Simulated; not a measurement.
# PbAlF5, r2SCAN0: a self-consistent calculation at fixed positions

Program: an electronic-structure code (development build), plane waves with its own PAW datasets. The cell is a known structure type with other elements put in, at an estimated volume. It was generated, and needn't be a real material.

## Input

Lengths are in Å, energies in eV and positions fractional. Keys for the starting density, mixing and convergence are left out.

```yaml
crystal:
  lattice:
    - [0.0, 0.0, 3.811563]
    - [3.979834, -3.323091, 1.905782]
    - [3.979834, 3.323091, -1.905782]
  atoms:
    - { symbol: Pb, position: [0.0, 0.0, 0.0] }
    - { symbol: Al, position: [0.0, 0.5, 0.5] }
    - { symbol: F, position: [0.0, 0.742, 0.742] }
    - { symbol: F, position: [0.0, 0.258, 0.258] }
    - { symbol: F, position: [0.5, 0.5, 0.5] }
    - { symbol: F, position: [0.709, 0.791, 0.209] }
    - { symbol: F, position: [0.291, 0.209, 0.791] }
kpoints:
  mp_grid: { grid: [4, 2, 2], shift: [0, 0, 0] }
magnetization:
  spin_polarized: false
scf:
  occupations: { method: fermi_dirac }
hamiltonian:
  pseudopotentials: { kind: paw }
  xc: r2scan0
basis:
  ecutwfc: 500
```

## Result

The hybrid ran on the mesh above. Its free energy and density were then corrected to a 5×4×4 mesh, by adding the change that an r2SCAN run showed between the two meshes.

- Free energy: -16511.4318 eV per cell, -2358.7760 eV per atom (its zero depends on the PAW datasets)
- Valence electrons: 52
- k-points at the start of the run: 9
- Spin: not polarised

Electrons near each atom are the smooth valence density's integral over a sphere (radii in Å: Pb 1.40, Al 1.40, F 0.96). The spheres may overlap, only waves up to 11 Å⁻¹ are summed, and the values aren't ionic charges.

| Atom | Electrons |
|---|---|
| Pb 1 | 12.11 |
| Al 2 | 3.06 |
| F 3 | 6.83 |
| F 4 | 6.83 |
| F 5 | 6.81 |
| F 6 | 6.80 |
| F 7 | 6.80 |

Long-wave Fourier components of the smooth valence density, as the integral over the cell of the density times exp(-iG·r), in electrons:

| h k l | d, Å | Re | Im |
|---|---|---|---|
| 0 0 1 | 5.102 | 5.54 | 0.00 |
| 0 1 0 | 5.102 | 5.54 | 0.00 |
| 0 1 1 | 3.980 | 16.3 | 0.00 |
| 1 0 -1 | 3.438 | 1.39 | 0.00 |
| 1 1 0 | 3.438 | 1.39 | 0.00 |
| 0 1 -1 | 3.323 | 16.0 | 0.00 |
| 1 0 0 | 3.306 | 11.6 | 0.00 |
| 1 1 -1 | 3.306 | 11.6 | 0.00 |
| 0 0 2 | 2.551 | -7.32 | 0.00 |
| 0 2 0 | 2.551 | -7.32 | 0.00 |
| 1 0 -2 | 2.543 | -11.1 | 0.00 |
| 1 1 1 | 2.543 | -11.1 | 0.00 |
| 1 2 0 | 2.543 | -11.1 | 0.00 |
| 1 -1 -1 | 2.543 | -11.1 | 0.00 |

This state isn't known to be the ground state.
